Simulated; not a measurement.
# SbSn, r2SCAN: a self-consistent calculation at fixed positions

Program: an electronic-structure code (development build), plane waves with its own PAW datasets. The cell is a known structure type with other elements put in, then strained and with its atoms displaced. It was generated, and needn't be a real material.

## Input

Lengths are in Å, energies in eV and positions fractional. Keys for the starting density, mixing and convergence are left out.

```yaml
crystal:
  lattice:
    - [-0.046425, 3.346634, 3.275437]
    - [3.336202, -0.038328, 3.26734]
    - [3.314197, 3.316532, -0.016324]
  atoms:
    - { symbol: Sb, position: [0.238275, 0.23607, 0.25349] }
    - { symbol: Sn, position: [0.96303, 0.001993, 0.05788] }
kpoints:
  mp_grid: { grid: [5, 5, 5], shift: [0.0, 0.0, 0.0] }
magnetization:
  spin_polarized: false
scf:
  occupations: { method: fermi_dirac }
  lower_state_search: "off"
hamiltonian:
  pseudopotentials: { kind: paw }
  xc: r2scan
basis:
  ecutwfc: 500
```

## Result

- Free energy: -12537.1516 eV per cell, -6268.5758 eV per atom (its zero depends on the PAW datasets)
- Energy extrapolated to zero smearing: -12537.1251 eV per cell
- Valence electrons: 29
- k-points at the start of the run: 63
- Spin: not polarised

Electrons near each atom are the smooth valence density's integral over a sphere (radii in Å: Sb 1.40, Sn 1.40). The spheres may overlap, only waves up to 11 Å⁻¹ are summed, and the values aren't ionic charges.

| Atom | Electrons |
|---|---|
| Sb 1 | 13.14 |
| Sn 2 | 12.23 |

Long-wave Fourier components of the smooth valence density, as the integral over the cell of the density times exp(-iG·r), in electrons:

| h k l | d, Å | Re | Im |
|---|---|---|---|
| 1 0 0 | 3.872 | 10.3 | -8.37 |
| 0 1 0 | 3.860 | 10.7 | -10.7 |
| 0 0 1 | 3.827 | 8.85 | -14.0 |
| 1 1 1 | 3.802 | 8.10 | 9.05 |
| 1 0 1 | 3.350 | -0.84 | -1.66 |
| 0 1 1 | 3.348 | -1.37 | -3.89 |
| 1 1 0 | 3.280 | -0.85 | 0.39 |
| 1 -1 0 | 2.393 | 13.5 | 1.48 |
| 1 0 -1 | 2.352 | 12.3 | 4.26 |
| 0 1 -1 | 2.347 | 13.0 | 2.96 |
| 1 1 2 | 2.344 | 12.5 | -2.28 |
| 2 1 1 | 2.341 | 13.2 | 2.04 |
| 1 2 1 | 2.334 | 13.0 | 0.58 |
| 1 -1 -1 | 2.030 | 4.32 | 8.97 |

This state isn't known to be the ground state.
